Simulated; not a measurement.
# H4P2O8Cs2Fe, PBE: a self-consistent calculation at fixed positions

Program: an electronic-structure code (development build), plane waves with its own PAW datasets. The cell is a crystal's, with a point defect. It was generated, and needn't be a real material.

## Input

Lengths are in Å, energies in eV and positions fractional. Keys for the starting density, mixing and convergence are left out.

```yaml
crystal:
  lattice:
    - [8.204806, -0.100723, -0.103369]
    - [-0.08118, 6.384839, 0.080111]
    - [-1.604044, 0.07742, 4.829562]
  atoms:
    - { symbol: H, position: [0.349859, 0.752995, 0.180747] }
    - { symbol: H, position: [0.638514, 0.25079, 0.816937] }
    - { symbol: P, position: [0.238485, 0.764501, 0.538909] }
    - { symbol: P, position: [0.760204, 0.265412, 0.466644] }
    - { symbol: H, position: [0.005859, 0.51237, 0.50512] }
    - { symbol: H, position: [0.997077, 0.997289, 0.49816] }
    - { symbol: O, position: [0.319134, 0.764534, 0.847919] }
    - { symbol: O, position: [0.676577, 0.259746, 0.150877] }
    - { symbol: O, position: [0.394881, 0.74525, 0.383017] }
    - { symbol: O, position: [0.613947, 0.248071, 0.618123] }
    - { symbol: Cs, position: [0.272634, 0.249758, 0.035721] }
    - { symbol: Cs, position: [0.735525, 0.743143, 0.974739] }
    - { symbol: O, position: [0.123069, 0.943435, 0.388494] }
    - { symbol: O, position: [0.876608, 0.45263, 0.617671] }
    - { symbol: O, position: [0.14013, 0.541496, 0.440359] }
    - { symbol: O, position: [0.866547, 0.052848, 0.567624] }
    - { symbol: Fe, position: [0.010208, 0.680475, 0.608141] }
kpoints:
  mp_grid: { grid: [3, 3, 4], shift: [0.5, 0.0, 0.0] }
magnetization:
  spin_polarized: false
scf:
  occupations: { method: fermi_dirac }
  lower_state_search: "off"
hamiltonian:
  pseudopotentials: { kind: paw }
  xc: pbe
basis:
  ecutwfc: 420
```

## Result

- Free energy: -21935.2253 eV per cell, -1290.3074 eV per atom (its zero depends on the PAW datasets)
- Energy extrapolated to zero smearing: -21935.1044 eV per cell
- Valence electrons: 96
- k-points at the start of the run: 19
- Spin: not polarised

Electrons near each atom are the smooth valence density's integral over a sphere (radii in Å: H 0.66, P 1.39, O 0.95, Cs 1.40, Fe 1.40). The spheres may overlap, only waves up to 11 Å⁻¹ are summed, and the values aren't ionic charges.

| Atom | Electrons |
|---|---|
| H 1 | 1.04 |
| H 2 | 1.05 |
| P 3 | 9.34 |
| P 4 | 8.91 |
| H 5 | 1.11 |
| H 6 | 0.63 |
| O 7 | 5.89 |
| O 8 | 5.86 |
| O 9 | 5.91 |
| O 10 | 5.99 |
| Cs 11 | 6.69 |
| Cs 12 | 6.70 |
| O 13 | 5.88 |
| O 14 | 5.94 |
| O 15 | 5.90 |
| O 16 | 5.83 |
| Fe 17 | 17.17 |

Long-wave Fourier components of the smooth valence density, as its integral over the cell times exp(-iG·r), in electrons:

| h k l | d, Å | Re | Im |
|---|---|---|---|
| 1 0 0 | 7.753 | 16.5 | -0.95 |
| 0 1 0 | 6.382 | -6.75 | 13.4 |
| 1 -1 0 | 4.966 | -24.3 | -13.3 |
| 1 1 0 | 4.889 | 12.4 | 12.7 |
| 1 0 -1 | 4.858 | -17.2 | -8.46 |
| 0 0 1 | 4.808 | -26.4 | 8.89 |
| 1 -1 -1 | 3.932 | 13.9 | 13.5 |
| 0 1 1 | 3.886 | -2.73 | -14.5 |
| 2 0 0 | 3.877 | -5.27 | -1.58 |
| 1 1 -1 | 3.803 | -5.04 | -6.29 |
| 0 1 -1 | 3.796 | 11.5 | -3.96 |
| 2 0 -1 | 3.658 | -11.3 | -5.89 |
| 1 0 1 | 3.594 | -25.7 | 9.25 |
| 2 -1 0 | 3.337 | 3.60 | -10.0 |

This state isn't known to be the ground state.
